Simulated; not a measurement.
# GeS4SrLu, r2SCAN: a self-consistent calculation at fixed positions

Program: an electronic-structure code (development build), plane waves with its own PAW datasets. The cell is a crystal's, with a point defect. It was generated, and needn't be a real material.

## Input

Lengths are in Å, energies in eV and positions fractional. Keys for the starting density, mixing and convergence are left out.

```yaml
crystal:
  lattice:
    - [-3.537171, 3.507054, 4.265177]
    - [3.548477, -3.431385, 4.210853]
    - [3.579447, 3.473661, -4.201311]
  atoms:
    - { symbol: Ge, position: [0.52565, 0.503844, 0.012746] }
    - { symbol: S, position: [0.162206, 0.522206, 0.978766] }
    - { symbol: S, position: [0.432922, 0.443166, 0.599444] }
    - { symbol: S, position: [0.519453, 0.168597, 0.013724] }
    - { symbol: S, position: [0.842817, 0.864464, 0.379232] }
    - { symbol: Sr, position: [0.962537, 0.995489, 0.990916] }
    - { symbol: Lu, position: [0.745978, 0.258182, 0.507562] }
kpoints:
  mp_grid: { grid: [4, 4, 4], shift: [0.5, 0.0, 0.0] }
magnetization:
  spin_polarized: false
scf:
  occupations: { method: fermi_dirac }
  lower_state_search: "off"
hamiltonian:
  pseudopotentials: { kind: paw }
  xc: r2scan
total_charge: 2
basis:
  ecutwfc: 500
```

## Result

- Free energy: -26243.9657 eV per cell, -3749.1380 eV per atom (its zero depends on the PAW datasets)
- Energy extrapolated to zero smearing: -26243.8526 eV per cell
- Valence electrons: 71
- k-points at the start of the run: 32
- Spin: not polarised

Electrons near each atom are the smooth valence density's integral over a sphere (radii in Å: Ge 1.40, S 1.32, Sr 1.40, Lu 1.40). The spheres may overlap, only waves up to 11 Å⁻¹ are summed, and the values aren't ionic charges.

| Atom | Electrons |
|---|---|
| Ge 1 | 13.04 |
| S 2 | 5.16 |
| S 3 | 5.15 |
| S 4 | 5.28 |
| S 5 | 5.21 |
| Sr 6 | 7.80 |
| Lu 7 | 22.66 |

Long-wave Fourier components of the smooth valence density, as its integral over the cell times exp(-iG·r), in electrons:

| h k l | d, Å | Re | Im |
|---|---|---|---|
| 0 1 0 | 5.462 | -9.49 | -22.5 |
| 1 0 -1 | 5.448 | -8.34 | -20.2 |
| 1 0 0 | 5.436 | -9.24 | 23.6 |
| 0 1 -1 | 5.340 | -8.58 | 21.3 |
| 0 0 1 | 5.017 | -0.41 | 0.17 |
| 1 -1 0 | 4.957 | 0.82 | -1.04 |
| 1 1 -1 | 4.237 | -8.49 | -0.34 |
| 1 -1 -1 | 3.564 | 25.5 | 2.35 |
| 1 -1 1 | 3.490 | 24.3 | -1.29 |
| 1 1 0 | 3.261 | 31.7 | 9.52 |
| 2 0 -1 | 3.239 | 32.0 | -7.29 |
| 1 1 -2 | 3.214 | 32.1 | 10.7 |
| 0 2 -1 | 3.204 | 31.6 | -9.64 |
| 0 1 1 | 2.995 | -2.22 | 12.5 |

This state isn't known to be the ground state.
